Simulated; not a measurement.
# Hg7, PBE: a self-consistent calculation at fixed positions

Program: an electronic-structure code (development build), plane waves with its own PAW datasets. The cell is a crystal's, with a point defect. It was generated, and needn't be a real material.

## Input

Lengths are in Å, energies in eV and positions fractional. Keys for the starting density, mixing and convergence are left out.

```yaml
crystal:
  lattice:
    - [0.062693, 4.253175, 4.259246]
    - [4.271465, 0.042131, 4.279807]
    - [4.275005, 4.277276, 0.038591]
  atoms:
    - { symbol: Hg, position: [0.005225, 0.936636, 0.043258] }
    - { symbol: Hg, position: [0.960005, 0.049838, 0.472822] }
    - { symbol: Hg, position: [0.053891, 0.466452, 0.966652] }
    - { symbol: Hg, position: [0.024052, 0.511689, 0.434706] }
    - { symbol: Hg, position: [0.47531, 0.040779, 0.007345] }
    - { symbol: Hg, position: [0.466882, 0.998955, 0.540375] }
    - { symbol: Hg, position: [0.538959, 0.476371, 0.948573] }
kpoints:
  mp_grid: { grid: [4, 4, 4], shift: [0.0, 0.5, 0.0] }
magnetization:
  spin_polarized: false
scf:
  occupations: { method: fermi_dirac }
  lower_state_search: "off"
hamiltonian:
  pseudopotentials: { kind: paw }
  xc: pbe
basis:
  ecutwfc: 420
```

## Result

- Free energy: -96690.7844 eV per cell, -13812.9692 eV per atom (its zero depends on the PAW datasets)
- Energy extrapolated to zero smearing: -96690.7581 eV per cell
- Valence electrons: 140
- k-points at the start of the run: 32
- Spin: not polarised

Electrons near each atom are the smooth valence density's integral over a sphere (radii in Å: Hg 1.40). The spheres may overlap, only waves up to 11 Å⁻¹ are summed, and the values aren't ionic charges.

| Atom | Electrons |
|---|---|
| Hg 1 | 18.81 |
| Hg 2 | 18.66 |
| Hg 3 | 18.75 |
| Hg 4 | 18.78 |
| Hg 5 | 18.76 |
| Hg 6 | 18.66 |
| Hg 7 | 18.70 |

Long-wave Fourier components of the smooth valence density, as its integral over the cell times exp(-iG·r), in electrons:

| h k l | d, Å | Re | Im |
|---|---|---|---|
| 1 1 1 | 4.957 | 16.1 | 6.96 |
| 0 0 1 | 4.898 | 16.8 | -1.74 |
| 0 1 0 | 4.892 | 14.5 | -7.44 |
| 1 0 0 | 4.861 | 15.8 | -6.34 |
| 1 1 0 | 4.250 | -15.7 | 6.81 |
| 1 0 1 | 4.244 | -14.4 | -20.6 |
| 0 1 1 | 4.241 | -13.6 | -4.92 |
| 1 1 2 | 3.023 | -11.6 | 3.19 |
| 1 2 1 | 3.023 | -12.4 | 10.6 |
| 2 1 1 | 3.009 | -11.2 | -1.82 |
| 0 1 -1 | 2.997 | -14.8 | 4.09 |
| 1 0 -1 | 2.981 | -11.7 | 11.8 |
| 1 -1 0 | 2.977 | -13.2 | -3.31 |
| 1 2 2 | 2.580 | 11.8 | 13.4 |

This state isn't known to be the ground state.
